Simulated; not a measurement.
# Hg2P2As8Li2, a composed functional: a self-consistent calculation at fixed positions

Program: an electronic-structure code (development build), plane waves with its own PAW datasets. The cell is a known structure type with other elements put in, at an estimated volume. It was generated, and needn't be a real material.

## Input

Lengths are in Å, energies in eV and positions fractional. Keys for the starting density, mixing and convergence are left out.

```yaml
crystal:
  lattice:
    - [5.341293, 0.0, 0.0]
    - [0.0, 5.341293, 0.0]
    - [0.0, 0.0, 9.359643]
  atoms:
    - { symbol: Hg, position: [0.5, 0.0, 0.16122] }
    - { symbol: Hg, position: [0.0, 0.5, 0.83878] }
    - { symbol: P, position: [0.0, 0.5, 0.2596] }
    - { symbol: P, position: [0.5, 0.0, 0.7404] }
    - { symbol: As, position: [0.1845, 0.3155, 0.1388] }
    - { symbol: As, position: [0.3155, 0.8155, 0.8612] }
    - { symbol: As, position: [0.8155, 0.6845, 0.1388] }
    - { symbol: As, position: [0.6845, 0.1845, 0.8612] }
    - { symbol: As, position: [0.196, 0.696, 0.3699] }
    - { symbol: As, position: [0.696, 0.804, 0.6301] }
    - { symbol: As, position: [0.804, 0.304, 0.3699] }
    - { symbol: As, position: [0.304, 0.196, 0.6301] }
    - { symbol: Li, position: [0.5, 0.5, 0.5] }
    - { symbol: Li, position: [0.0, 0.0, 0.5] }
kpoints:
  mp_grid: { grid: [4, 4, 2], shift: [0.0, 0.0, 0.5] }
magnetization:
  spin_polarized: false
scf:
  occupations: { method: fermi_dirac }
  lower_state_search: "off"
hamiltonian:
  pseudopotentials: { kind: paw }
  xc:
    exchange: { pbe: { weight: 1.0, kappa: 1.069, mu: 0.1743 } }
    correlation: { pbe: { weight: 1.0, beta: 0.031 } }
basis:
  ecutwfc: 420
```

## Result

- Free energy: -68217.0836 eV per cell, -4872.6488 eV per atom (its zero depends on the PAW datasets)
- Energy extrapolated to zero smearing: -68216.9493 eV per cell
- Valence electrons: 176
- k-points at the start of the run: 6
- Spin: not polarised

Electrons near each atom are the smooth valence density's integral over a sphere (radii in Å: Hg 1.40, P 1.39, As 1.40, Li 1.40). The spheres may overlap, only waves up to 11 Å⁻¹ are summed, and the values aren't ionic charges.

| Atom | Electrons |
|---|---|
| Hg 1 | 18.74 |
| Hg 2 | 18.74 |
| P 3 | 9.17 |
| P 4 | 9.17 |
| As 5 | 14.81 |
| As 6 | 14.81 |
| As 7 | 14.81 |
| As 8 | 14.81 |
| As 9 | 14.77 |
| As 10 | 14.77 |
| As 11 | 14.77 |
| As 12 | 14.77 |
| Li 13 | 3.49 |
| Li 14 | 3.49 |

Long-wave Fourier components of the smooth valence density, as its integral over the cell times exp(-iG·r), in electrons:

| h k l | d, Å | Re | Im |
|---|---|---|---|
| 0 0 1 | 9.360 | 11.5 | 0.00 |
| 0 0 2 | 4.680 | -27.8 | 0.00 |
| 0 1 1 | 4.639 | 0.00 | 6.57 |
| 0 1 -1 | 4.639 | 0.00 | -6.57 |
| 1 0 1 | 4.639 | 0.00 | -6.57 |
| 1 0 -1 | 4.639 | 0.00 | 6.57 |
| 1 1 0 | 3.777 | -42.7 | 0.00 |
| 1 -1 0 | 3.777 | -42.7 | 0.00 |
| 0 1 2 | 3.520 | 0.00 | -23.1 |
| 0 1 -2 | 3.520 | 0.00 | 23.1 |
| 1 0 2 | 3.520 | 0.00 | 23.1 |
| 1 0 -2 | 3.520 | 0.00 | -23.1 |
| 1 1 1 | 3.502 | -19.8 | -0.39 |
| 1 1 -1 | 3.502 | -19.8 | 0.39 |

This state isn't known to be the ground state.
